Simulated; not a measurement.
# Ba3Co2O8, a composed functional: a self-consistent calculation at fixed positions

Program: an electronic-structure code (development build), plane waves with its own PAW datasets. The cell is a known structure type with other elements put in, at an estimated volume. It was generated, and needn't be a real material.

## Input

Lengths are in Å, energies in eV and positions fractional. Keys for the starting density, mixing and convergence are left out.

```yaml
crystal:
  lattice:
    - [5.68051772, 0.0, 0.0]
    - [-2.84025836, 4.91947253, 0.0]
    - [-2.84025836, 1.63982385, 6.97273599]
  atoms:
    - { symbol: Ba, position: [0.0, 0.0, 0.0] }
    - { symbol: Ba, position: [0.7948, 0.2052, 0.3844] }
    - { symbol: Ba, position: [0.2052, 0.7948, 0.6156] }
    - { symbol: Co, position: [0.5927, 0.4073, 0.7781] }
    - { symbol: Co, position: [0.4073, 0.5927, 0.2219] }
    - { symbol: O, position: [0.6682, 0.3318, 0.0046] }
    - { symbol: O, position: [0.3318, 0.6682, 0.9954] }
    - { symbol: O, position: [0.723, 0.277, 0.6996] }
    - { symbol: O, position: [0.723, 0.7464, 0.6996] }
    - { symbol: O, position: [0.2536, 0.277, 0.6996] }
    - { symbol: O, position: [0.277, 0.723, 0.3004] }
    - { symbol: O, position: [0.7464, 0.723, 0.3004] }
    - { symbol: O, position: [0.277, 0.2536, 0.3004] }
kpoints:
  mp_grid: { grid: [4, 4, 3], shift: [0.0, 0.0, 0.5] }
magnetization:
  spin_polarized: false
scf:
  occupations: { method: gaussian, width: 0.019 }
  lower_state_search: "off"
hamiltonian:
  pseudopotentials: { kind: paw }
  xc: { exchange: b88, correlation: lda }
basis:
  ecutwfc: 420
```

## Result

- Free energy: -33053.4333 eV per cell, -2542.5718 eV per atom (its zero depends on the PAW datasets)
- Energy extrapolated to zero smearing: -33053.4333 eV per cell
- Valence electrons: 112
- k-points at the start of the run: 17
- Spin: not polarised

Electrons near each atom are the smooth valence density's integral over a sphere (radii in Å: Ba 1.40, Co 1.39, O 0.95). The spheres may overlap, only waves up to 11 Å⁻¹ are summed, and the values aren't ionic charges.

| Atom | Electrons |
|---|---|
| Ba 1 | 7.39 |
| Ba 2 | 7.39 |
| Ba 3 | 7.39 |
| Co 4 | 20.24 |
| Co 5 | 20.24 |
| O 6 | 5.78 |
| O 7 | 5.78 |
| O 8 | 5.77 |
| O 9 | 5.77 |
| O 10 | 5.77 |
| O 11 | 5.77 |
| O 12 | 5.77 |
| O 13 | 5.77 |

Long-wave Fourier components of the smooth valence density, as its integral over the cell times exp(-iG·r), in electrons:

| h k l | d, Å | Re | Im |
|---|---|---|---|
| 0 0 1 | 6.973 | 2.39 | 0.00 |
| 1 0 0 | 4.789 | -24.0 | 0.00 |
| 0 1 0 | 4.789 | -24.0 | 0.00 |
| 1 -1 -1 | 4.789 | -24.0 | 0.00 |
| 0 1 1 | 4.452 | 12.9 | 0.00 |
| 1 0 -1 | 4.452 | 12.9 | 0.00 |
| 1 -1 0 | 4.452 | 12.9 | 0.00 |
| 1 0 1 | 3.583 | -22.5 | 0.00 |
| 1 -1 -2 | 3.583 | -22.5 | 0.00 |
| 0 1 -1 | 3.583 | -22.5 | 0.00 |
| 0 0 2 | 3.486 | -33.2 | 0.00 |
| 0 1 2 | 3.187 | 28.4 | 0.00 |
| 1 0 -2 | 3.187 | 28.4 | 0.00 |
| 1 -1 1 | 3.187 | 28.4 | 0.00 |

This state isn't known to be the ground state.
